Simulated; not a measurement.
# Cs2Ru2I6, PBE: a self-consistent calculation at fixed positions

Program: an electronic-structure code (development build), plane waves with its own PAW datasets. The cell is a known structure type with other elements put in, then strained and with its atoms displaced. It was generated, and needn't be a real material.

## Input

Lengths are in Å, energies in eV and positions fractional. Keys for the starting density, mixing and convergence are left out.

```yaml
crystal:
  lattice:
    - [8.004175, -0.019941, 0.010921]
    - [-4.019357, 6.95894, 0.018544]
    - [0.009149, 0.023221, 6.670931]
  atoms:
    - { symbol: Cs, position: [0.331096, 0.658267, 0.754637] }
    - { symbol: Cs, position: [0.669764, 0.341158, 0.249817] }
    - { symbol: Ru, position: [0.007732, 0.010198, 0.008748] }
    - { symbol: Ru, position: [0.991572, 0.993041, 0.507152] }
    - { symbol: I, position: [0.166984, 0.318995, 0.245949] }
    - { symbol: I, position: [0.835153, 0.164362, 0.749341] }
    - { symbol: I, position: [0.679078, 0.847636, 0.252965] }
    - { symbol: I, position: [0.849479, 0.683089, 0.745159] }
    - { symbol: I, position: [0.138108, 0.829155, 0.253739] }
    - { symbol: I, position: [0.326135, 0.158928, 0.742133] }
kpoints:
  mp_grid: { grid: [3, 3, 3], shift: [0.5, 0.5, 0.0] }
magnetization:
  spin_polarized: false
scf:
  occupations: { method: fermi_dirac }
  lower_state_search: "off"
hamiltonian:
  pseudopotentials: { kind: paw }
  xc: pbe
basis:
  ecutwfc: 420
```

## Result

- Free energy: -68181.6109 eV per cell, -6818.1611 eV per atom (its zero depends on the PAW datasets)
- Energy extrapolated to zero smearing: -68181.5364 eV per cell
- Valence electrons: 152
- k-points at the start of the run: 14
- Spin: not polarised

Electrons near each atom are the smooth valence density's integral over a sphere (radii in Å: Cs 1.40, Ru 1.40, I 1.40). The spheres may overlap, only waves up to 11 Å⁻¹ are summed, and the values aren't ionic charges.

| Atom | Electrons |
|---|---|
| Cs 1 | 6.68 |
| Cs 2 | 6.69 |
| Ru 3 | 14.95 |
| Ru 4 | 14.98 |
| I 5 | 15.13 |
| I 6 | 15.11 |
| I 7 | 15.12 |
| I 8 | 15.12 |
| I 9 | 15.13 |
| I 10 | 15.11 |

Long-wave Fourier components of the smooth valence density, as its integral over the cell times exp(-iG·r), in electrons:

| h k l | d, Å | Re | Im |
|---|---|---|---|
| 1 -1 0 | 6.951 | 40.9 | -1.10 |
| 0 1 0 | 6.949 | 40.6 | -0.29 |
| 1 0 0 | 6.921 | 42.5 | 0.95 |
| 0 0 1 | 6.671 | -1.32 | -0.14 |
| 0 1 1 | 4.829 | 11.2 | -1.80 |
| 1 0 1 | 4.817 | -10.8 | -2.76 |
| 1 -1 -1 | 4.816 | -12.4 | 4.08 |
| 1 -1 1 | 4.810 | 11.6 | -1.12 |
| 0 1 -1 | 4.796 | -12.7 | -1.86 |
| 1 0 -1 | 4.789 | 10.9 | -0.32 |
| 1 -2 0 | 4.018 | 8.23 | 0.95 |
| 2 -1 0 | 4.002 | 8.54 | -5.41 |
| 1 1 0 | 4.001 | 8.08 | 4.70 |
| 2 -2 0 | 3.475 | -18.1 | -0.57 |

This state isn't known to be the ground state.
